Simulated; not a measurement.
# Rb4Cd2P4, PBEsol: a self-consistent calculation at fixed positions

Program: an electronic-structure code (development build), plane waves with its own PAW datasets. The cell is a known structure type with other elements put in, at an estimated volume. It was generated, and needn't be a real material.

## Input

Lengths are in Å, energies in eV and positions fractional. Keys for the starting density, mixing and convergence are left out.

```yaml
crystal:
  lattice:
    - [0.0, 0.0, 6.829194]
    - [6.873463, -3.666437, 3.414597]
    - [6.873463, 3.666437, -3.414597]
  atoms:
    - { symbol: Rb, position: [0.3417, 0.0125, 0.6959] }
    - { symbol: Rb, position: [0.6583, 0.9875, 0.3041] }
    - { symbol: Rb, position: [0.1583, 0.6959, 0.0125] }
    - { symbol: Rb, position: [0.8417, 0.3041, 0.9875] }
    - { symbol: Cd, position: [0.25, 0.5, 0.5] }
    - { symbol: Cd, position: [0.75, 0.5, 0.5] }
    - { symbol: P, position: [0.3189, 0.7838, 0.4216] }
    - { symbol: P, position: [0.6811, 0.2162, 0.5784] }
    - { symbol: P, position: [0.1811, 0.4216, 0.7838] }
    - { symbol: P, position: [0.8189, 0.5784, 0.2162] }
kpoints:
  mp_grid: { grid: [4, 3, 3], shift: [0.0, 0.5, 0.5] }
magnetization:
  spin_polarized: false
scf:
  occupations: { method: fermi_dirac, width: 0.0216 }
  lower_state_search: "off"
hamiltonian:
  pseudopotentials: { kind: paw }
  xc: pbesol
total_charge: -1
basis:
  ecutwfc: 420
```

## Result

- Free energy: -32191.6230 eV per cell, -3219.1623 eV per atom (its zero depends on the PAW datasets)
- Energy extrapolated to zero smearing: -32191.6118 eV per cell
- Valence electrons: 97
- k-points at the start of the run: 14
- Spin: not polarised

Electrons near each atom are the smooth valence density's integral over a sphere (radii in Å: Rb 1.40, Cd 1.40, P 1.39). The spheres may overlap, only waves up to 11 Å⁻¹ are summed, and the values aren't ionic charges.

| Atom | Electrons |
|---|---|
| Rb 1 | 7.47 |
| Rb 2 | 7.47 |
| Rb 3 | 7.47 |
| Rb 4 | 7.47 |
| Cd 5 | 18.90 |
| Cd 6 | 18.90 |
| P 7 | 4.29 |
| P 8 | 4.29 |
| P 9 | 4.29 |
| P 10 | 4.29 |

Long-wave Fourier components of the smooth valence density, as its integral over the cell times exp(-iG·r), in electrons:

| h k l | d, Å | Re | Im |
|---|---|---|---|
| 0 1 1 | 6.873 | 33.7 | 0.00 |
| 0 0 1 | 6.470 | -32.2 | 0.00 |
| 0 1 0 | 6.470 | -32.2 | 0.00 |
| 1 2 0 | 4.042 | -7.84 | 0.00 |
| 1 -1 -1 | 4.042 | -7.85 | 0.00 |
| 1 0 -2 | 4.042 | 7.84 | 0.00 |
| 1 1 1 | 4.042 | 7.85 | 0.00 |
| 0 1 2 | 3.886 | -40.0 | 0.00 |
| 0 2 1 | 3.886 | -40.0 | 0.00 |
| 0 1 -1 | 3.666 | 14.9 | 0.00 |
| 0 2 2 | 3.437 | 4.48 | 0.00 |
| 2 1 -1 | 3.415 | -0.34 | 0.00 |
| 0 0 2 | 3.235 | 28.4 | 0.00 |
| 0 2 0 | 3.235 | 28.4 | 0.00 |

This state isn't known to be the ground state.
